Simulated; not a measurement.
# Cu10Zr2, PBE: a self-consistent calculation at fixed positions

Program: an electronic-structure code (development build), plane waves with its own PAW datasets. The cell is a slab in vacuum. It was generated, and needn't be a real material.

## Input

Lengths are in Å, energies in eV and positions fractional. Keys for the starting density, mixing and convergence are left out.

```yaml
crystal:
  lattice:
    - [4.916626, 0.0, 0.0]
    - [0.089186, 4.823451, 0.0]
    - [0.0, 0.0, 19.521642]
  atoms:
    - { symbol: Cu, position: [0.270134, 0.175385, 0.029055] }
    - { symbol: Cu, position: [0.818474, 0.690756, 0.192073] }
    - { symbol: Cu, position: [0.03423, 0.154374, 0.162516] }
    - { symbol: Cu, position: [0.499475, 0.635403, 0.330476] }
    - { symbol: Cu, position: [0.569288, 0.150998, 0.149857] }
    - { symbol: Cu, position: [0.070872, 0.665101, 0.332435] }
    - { symbol: Cu, position: [0.793703, 0.415176, 0.063074] }
    - { symbol: Cu, position: [0.270253, 0.947762, 0.243857] }
    - { symbol: Cu, position: [0.78337, 0.939848, 0.064864] }
    - { symbol: Cu, position: [0.312294, 0.438687, 0.246659] }
    - { symbol: Zr, position: [0.285605, 0.695241, 0.10786] }
    - { symbol: Zr, position: [0.748545, 0.165944, 0.281564] }
kpoints:
  mp_grid: { grid: [4, 4, 1], shift: [0.5, 0.0, 0.0] }
magnetization:
  spin_polarized: false
scf:
  occupations: { method: fermi_dirac }
  lower_state_search: "off"
hamiltonian:
  pseudopotentials: { kind: paw }
  xc: pbe
basis:
  ecutwfc: 420
```

## Result

- Free energy: -74614.4145 eV per cell, -6217.8679 eV per atom (its zero depends on the PAW datasets)
- Energy extrapolated to zero smearing: -74614.3159 eV per cell
- Valence electrons: 214
- k-points at the start of the run: 8
- Spin: not polarised

Electrons near each atom are the smooth valence density's integral over a sphere (radii in Å: Cu 1.40, Zr 1.40). The spheres may overlap, only waves up to 11 Å⁻¹ are summed, and the values aren't ionic charges.

| Atom | Electrons |
|---|---|
| Cu 1 | 18.23 |
| Cu 2 | 18.47 |
| Cu 3 | 19.02 |
| Cu 4 | 18.90 |
| Cu 5 | 19.00 |
| Cu 6 | 18.64 |
| Cu 7 | 18.60 |
| Cu 8 | 18.98 |
| Cu 9 | 18.77 |
| Cu 10 | 19.06 |
| Zr 11 | 9.87 |
| Zr 12 | 9.97 |

Long-wave Fourier components of the smooth valence density, as its integral over the cell times exp(-iG·r), in electrons:

| h k l | d, Å | Re | Im |
|---|---|---|---|
| 0 0 1 | 19.522 | 70.4 | -157 |
| 0 0 2 | 9.761 | -48.9 | -56.6 |
| 0 0 3 | 6.507 | 10.9 | -5.16 |
| 1 0 0 | 4.916 | 1.97 | -4.59 |
| 0 0 4 | 4.880 | 5.95 | -40.8 |
| 0 1 0 | 4.824 | 4.09 | -2.26 |
| 1 0 1 | 4.767 | -2.34 | 16.4 |
| 1 0 -1 | 4.767 | 15.2 | 15.6 |
| 0 1 1 | 4.683 | 32.6 | -30.0 |
| 0 1 -1 | 4.683 | 15.1 | -34.2 |
| 1 0 2 | 4.390 | 29.2 | 12.7 |
| 1 0 -2 | 4.390 | -19.2 | 30.1 |
| 0 1 2 | 4.324 | -23.7 | -51.5 |
| 0 1 -2 | 4.324 | 44.1 | 8.62 |

This state isn't known to be the ground state.
